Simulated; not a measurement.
# O6Cd2Ga2, r2SCAN: a self-consistent calculation at fixed positions

Program: an electronic-structure code (development build), plane waves with its own PAW datasets. The cell is a known structure type with other elements put in, then strained and with its atoms displaced. It was generated, and needn't be a real material.

## Input

Lengths are in Å, energies in eV and positions fractional. Keys for the starting density, mixing and convergence are left out.

```yaml
crystal:
  lattice:
    - [2.455997, 4.485059, 0.023449]
    - [-2.575208, 4.553885, -0.022856]
    - [0.084938, -3.012644, 4.895778]
  atoms:
    - { symbol: O, position: [0.553328, 0.977059, 0.711718] }
    - { symbol: O, position: [0.193095, 0.571965, 0.709236] }
    - { symbol: O, position: [0.965866, 0.202518, 0.720883] }
    - { symbol: O, position: [0.456039, 0.013884, 0.271452] }
    - { symbol: O, position: [0.818353, 0.421132, 0.269001] }
    - { symbol: O, position: [0.021211, 0.816993, 0.272847] }
    - { symbol: Cd, position: [0.365701, 0.373961, 0.094134] }
    - { symbol: Cd, position: [0.629103, 0.64964, 0.912466] }
    - { symbol: Ga, position: [0.13324, 0.16954, 0.471196] }
    - { symbol: Ga, position: [0.843442, 0.833414, 0.534871] }
kpoints:
  mp_grid: { grid: [4, 4, 4], shift: [0.5, 0.5, 0.0] }
magnetization:
  spin_polarized: false
scf:
  occupations: { method: fermi_dirac, width: 0.1478 }
  lower_state_search: "off"
hamiltonian:
  pseudopotentials: { kind: paw }
  xc: r2scan
basis:
  ecutwfc: 500
```

## Result

- Free energy: -27525.3064 eV per cell, -2752.5306 eV per atom (its zero depends on the PAW datasets)
- Energy extrapolated to zero smearing: -27525.0364 eV per cell
- Valence electrons: 102
- k-points at the start of the run: 32
- Spin: not polarised

Electrons near each atom are the smooth valence density's integral over a sphere (radii in Å: O 0.95, Cd 1.40, Ga 1.40). The spheres may overlap, only waves up to 11 Å⁻¹ are summed, and the values aren't ionic charges.

| Atom | Electrons |
|---|---|
| O 1 | 5.74 |
| O 2 | 5.76 |
| O 3 | 5.71 |
| O 4 | 5.67 |
| O 5 | 5.76 |
| O 6 | 5.71 |
| Cd 7 | 18.74 |
| Cd 8 | 18.80 |
| Ga 9 | 13.50 |
| Ga 10 | 13.56 |

Long-wave Fourier components of the smooth valence density, as its integral over the cell times exp(-iG·r), in electrons:

| h k l | d, Å | Re | Im |
|---|---|---|---|
| 0 0 1 | 4.895 | 1.10 | -0.45 |
| 1 1 -1 | 4.318 | -4.60 | 1.09 |
| 0 1 0 | 4.236 | -5.63 | 1.29 |
| 1 0 0 | 4.185 | -4.47 | 1.15 |
| 1 1 0 | 3.849 | -15.4 | -0.38 |
| 0 1 -1 | 3.830 | -14.7 | 0.66 |
| 1 0 -1 | 3.713 | -18.9 | -0.36 |
| 1 1 -2 | 2.849 | -35.4 | -0.96 |
| 1 0 1 | 2.827 | -34.7 | -0.59 |
| 0 1 1 | 2.809 | -33.4 | 1.93 |
| 1 2 -1 | 2.615 | 31.5 | -0.57 |
| 2 1 -1 | 2.554 | 29.3 | 2.35 |
| 1 -1 0 | 2.515 | 27.8 | 4.40 |
| 0 1 -2 | 2.469 | 9.07 | -0.24 |

This state isn't known to be the ground state.
